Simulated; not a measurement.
# Sr2Au2Bi2, r2SCAN: a self-consistent calculation at fixed positions

Program: an electronic-structure code (development build), plane waves with its own PAW datasets. The cell is strained, with displaced atoms. It was generated, and needn't be a real material.

## Input

Lengths are in Å, energies in eV and positions fractional. Keys for the starting density, mixing and convergence are left out.

```yaml
crystal:
  lattice:
    - [2.253348, 4.042969, 0.091495]
    - [-2.348017, 4.097627, 0.030883]
    - [0.109683, 0.127857, 8.776207]
  atoms:
    - { symbol: Sr, position: [0.346096, 0.329992, 0.252028] }
    - { symbol: Sr, position: [0.664903, 0.672906, 0.746672] }
    - { symbol: Au, position: [0.005356, 0.99357, 0.002307] }
    - { symbol: Au, position: [0.003722, 0.004124, 0.498745] }
    - { symbol: Bi, position: [0.332799, 0.325103, 0.750537] }
    - { symbol: Bi, position: [0.658527, 0.669309, 0.246723] }
kpoints:
  mp_grid: { grid: [5, 5, 2], shift: [0.5, 0.0, 0.0] }
magnetization:
  spin_polarized: false
scf:
  occupations: { method: fermi_dirac }
  lower_state_search: "off"
hamiltonian:
  pseudopotentials: { kind: paw }
  xc: r2scan
basis:
  ecutwfc: 500
```

## Result

- Free energy: -58256.1326 eV per cell, -9709.3554 eV per atom (its zero depends on the PAW datasets)
- Energy extrapolated to zero smearing: -58256.1064 eV per cell
- Valence electrons: 88
- k-points at the start of the run: 26
- Spin: not polarised

Electrons near each atom are the smooth valence density's integral over a sphere (radii in Å: Sr 1.40, Au 1.40, Bi 1.40). The spheres may overlap, only waves up to 11 Å⁻¹ are summed, and the values aren't ionic charges.

| Atom | Electrons |
|---|---|
| Sr 1 | 8.38 |
| Sr 2 | 8.39 |
| Au 3 | 17.71 |
| Au 4 | 17.73 |
| Bi 5 | 13.13 |
| Bi 6 | 13.13 |

Long-wave Fourier components of the smooth valence density, as the integral over the cell of the density times exp(-iG·r), in electrons:

| h k l | d, Å | Re | Im |
|---|---|---|---|
| 0 0 1 | 8.771 | 0.03 | -0.40 |
| 0 0 2 | 4.386 | -4.99 | -0.68 |
| 1 1 0 | 4.068 | 12.5 | -0.81 |
| 0 1 0 | 4.046 | 13.5 | 0.09 |
| 1 0 0 | 3.963 | 11.6 | -0.88 |
| 1 1 1 | 3.733 | -6.64 | -0.84 |
| 0 1 -1 | 3.685 | -6.95 | 0.93 |
| 1 0 1 | 3.663 | 6.76 | 0.42 |
| 0 1 1 | 3.663 | 6.87 | 1.09 |
| 1 1 -1 | 3.649 | 6.54 | 2.14 |
| 1 0 -1 | 3.562 | -6.71 | -0.51 |
| 1 1 2 | 3.028 | 35.8 | -0.34 |
| 1 0 2 | 2.996 | 37.2 | -0.59 |
| 0 1 -2 | 2.986 | 34.5 | 0.25 |

This state isn't known to be the ground state.
